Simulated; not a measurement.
# BaNbO3, r2SCAN with spin-orbit coupling: a self-consistent calculation at fixed positions

Program: an electronic-structure code (development build), plane waves with its own PAW datasets. The cell is strained, with displaced atoms. It was generated, and needn't be a real material.

## Input

Lengths are in Å, energies in eV and positions fractional. Keys for the starting density, mixing and convergence are left out.

```yaml
crystal:
  lattice:
    - [4.112561, 0.022946, -0.039199]
    - [0.022946, 3.925368, -0.031286]
    - [-0.039199, -0.031286, 4.036247]
  atoms:
    - { symbol: Ba, position: [0.494853, 0.493462, 0.470674] }
    - { symbol: Nb, position: [0.000425, 0.997091, 0.004243], spin: 1, spin_axis: [-0.00971, -0.00775, 0.99992] }
    - { symbol: O, position: [0.990769, 0.000836, 0.465548] }
    - { symbol: O, position: [0.485291, 0.998225, 0.988204] }
    - { symbol: O, position: [0.988295, 0.482761, 0.991833] }
kpoints:
  mp_grid: { grid: [5, 5, 5], shift: [0.0, 0.5, 0.5] }
magnetization:
  noncollinear: true
  spin_orbit: true
scf:
  occupations: { method: fermi_dirac }
hamiltonian:
  pseudopotentials: { kind: paw_fr }
  xc: r2scan
basis:
  ecutwfc: 500
```

## Result

- Free energy: -12222.2645 eV per cell, -2444.4529 eV per atom (its zero depends on the PAW datasets)
- Energy extrapolated to zero smearing: -12222.2431 eV per cell
- Valence electrons: 41
- k-points at the start of the run: 125
- Spin: spinor wavefunctions, with every site's spin moment under 0.01 μB

Electrons near each atom are the smooth valence density's integral over a sphere (radii in Å: Ba 1.40, Nb 1.40, O 0.95). The spheres may overlap, only waves up to 11 Å⁻¹ are summed, and the values aren't ionic charges.

| Atom | Electrons |
|---|---|
| Ba 1 | 7.45 |
| Nb 2 | 12.26 |
| O 3 | 5.84 |
| O 4 | 5.79 |
| O 5 | 5.86 |

Long-wave Fourier components of the smooth valence density, as the integral over the cell of the density times exp(-iG·r), in electrons:

| h k l | d, Å | Re | Im |
|---|---|---|---|
| 1 0 0 | 4.112 | 8.60 | 0.00 |
| 0 0 1 | 4.035 | 8.79 | -1.68 |
| 0 1 0 | 3.925 | 8.57 | -0.59 |
| 1 0 -1 | 2.908 | 5.28 | 0.40 |
| 1 1 0 | 2.855 | 5.15 | -0.70 |
| 1 0 1 | 2.853 | 5.18 | -0.92 |
| 0 1 -1 | 2.836 | 5.08 | 0.29 |
| 1 -1 0 | 2.823 | 4.95 | -0.09 |
| 0 1 1 | 2.792 | 4.90 | -0.64 |
| 1 1 -1 | 2.358 | -8.08 | 0.44 |
| 1 -1 -1 | 2.315 | -7.89 | 1.23 |
| 1 -1 1 | 2.311 | -7.75 | -2.19 |
| 1 1 1 | 2.304 | -7.58 | -2.99 |
| 2 0 0 | 2.056 | 14.5 | 1.48 |

This state isn't known to be the ground state.
